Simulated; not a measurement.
# Zn2CuAs2O8, PBE +U: a self-consistent calculation at fixed positions

Program: an electronic-structure code (development build), plane waves with its own PAW datasets. The cell matches entry 9008119 of the Crystallography Open Database, at 1.029 times its volume per atom.

## Input

Lengths are in Å, energies in eV and positions fractional. Keys for the starting density, mixing and convergence are left out.

```yaml
crystal:
  lattice:
    - [5.13878495, 0.0, 0.0]
    - [0.47537294, 6.79809761, 0.0]
    - [-2.04765941, -1.77904937, 4.61227656]
  atoms:
    - { symbol: Zn, position: [0.2332, 0.1855, 0.742] }
    - { symbol: Zn, position: [0.7668, 0.8145, 0.258] }
    - { symbol: Cu, position: [0.5, 0.5, 0.5] }
    - { symbol: As, position: [0.8607, 0.2785, 0.136] }
    - { symbol: As, position: [0.1393, 0.7215, 0.864] }
    - { symbol: O, position: [0.18, 0.342, 0.123] }
    - { symbol: O, position: [0.82, 0.658, 0.877] }
    - { symbol: O, position: [0.892, 0.116, 0.339] }
    - { symbol: O, position: [0.108, 0.884, 0.661] }
    - { symbol: O, position: [0.65, 0.163, 0.755] }
    - { symbol: O, position: [0.35, 0.837, 0.245] }
    - { symbol: O, position: [0.748, 0.527, 0.283] }
    - { symbol: O, position: [0.252, 0.473, 0.717] }
kpoints:
  mp_grid: { grid: [4, 3, 4], shift: [0.5, 0.0, 0.5] }
magnetization:
  spin_polarized: true
scf:
  occupations: { method: fermi_dirac }
hamiltonian:
  pseudopotentials: { kind: paw }
  xc: pbe
  hubbard:
    projectors: all-electron-ortho-atomic
    sites: [{ species: Cu, l: d, u_eff: 1.29 }]
basis:
  ecutwfc: 420
```

## Result

- Free energy: -27509.3604 eV per cell, -2116.1046 eV per atom (its zero depends on the PAW datasets)
- Energy extrapolated to zero smearing: -27509.3580 eV per cell
- Valence electrons: 121
- k-points at the start of the run: 24
- Spin: collinear
- Total spin moment of the cell: about 1.0 μB

Electrons near each atom are the smooth valence density's integral over a sphere (radii in Å: Zn 1.40, Cu 1.40, As 1.40, O 0.95). The spheres may overlap, only waves up to 11 Å⁻¹ are summed, and the values aren't ionic charges. The spin moments are the program's own, from other spheres that don't overlap.

| Atom | Electrons | Spin moment, μB |
|---|---|---|
| Zn 1 | 11.46 | 0.01 |
| Zn 2 | 11.46 | 0.01 |
| Cu 3 | 18.44 | 0.61 |
| As 4 | 15.80 | 0.00 |
| As 5 | 15.80 | 0.00 |
| O 6 | 5.73 | 0.07 |
| O 7 | 5.73 | 0.07 |
| O 8 | 5.71 | 0.00 |
| O 9 | 5.71 | 0.00 |
| O 10 | 5.61 | 0.01 |
| O 11 | 5.61 | 0.01 |
| O 12 | 5.74 | 0.07 |
| O 13 | 5.74 | 0.07 |

Eigenvalues of the Hubbard occupation matrices (spin up; spin down):

- Cu 3 3d: 0.98 0.99 1.00 1.00 1.00; 0.42 0.98 1.00 1.00 1.00

Long-wave Fourier components of the smooth valence density, as its integral over the cell times exp(-iG·r), in electrons:

| h k l | d, Å | Re | Im |
|---|---|---|---|
| 0 1 0 | 6.343 | -16.8 | 0.00 |
| 1 0 0 | 4.733 | 7.45 | 0.00 |
| 0 0 1 | 4.612 | -1.65 | 0.00 |
| 0 1 -1 | 4.600 | 8.16 | 0.00 |
| 1 0 -1 | 4.208 | -8.67 | 0.00 |
| 1 1 -1 | 4.019 | 4.95 | 0.00 |
| 1 -1 0 | 3.944 | 12.9 | 0.00 |
| 1 1 0 | 3.659 | 15.9 | 0.00 |
| 0 1 1 | 3.220 | 6.44 | 0.00 |
| 0 2 -1 | 3.207 | -53.0 | 0.00 |
| 0 2 0 | 3.171 | -14.2 | 0.00 |
| 1 -1 -1 | 3.151 | -42.5 | 0.00 |
| 1 2 -1 | 2.922 | 15.4 | 0.00 |
| 1 -1 1 | 2.864 | -7.11 | 0.00 |

This state isn't known to be the ground state.
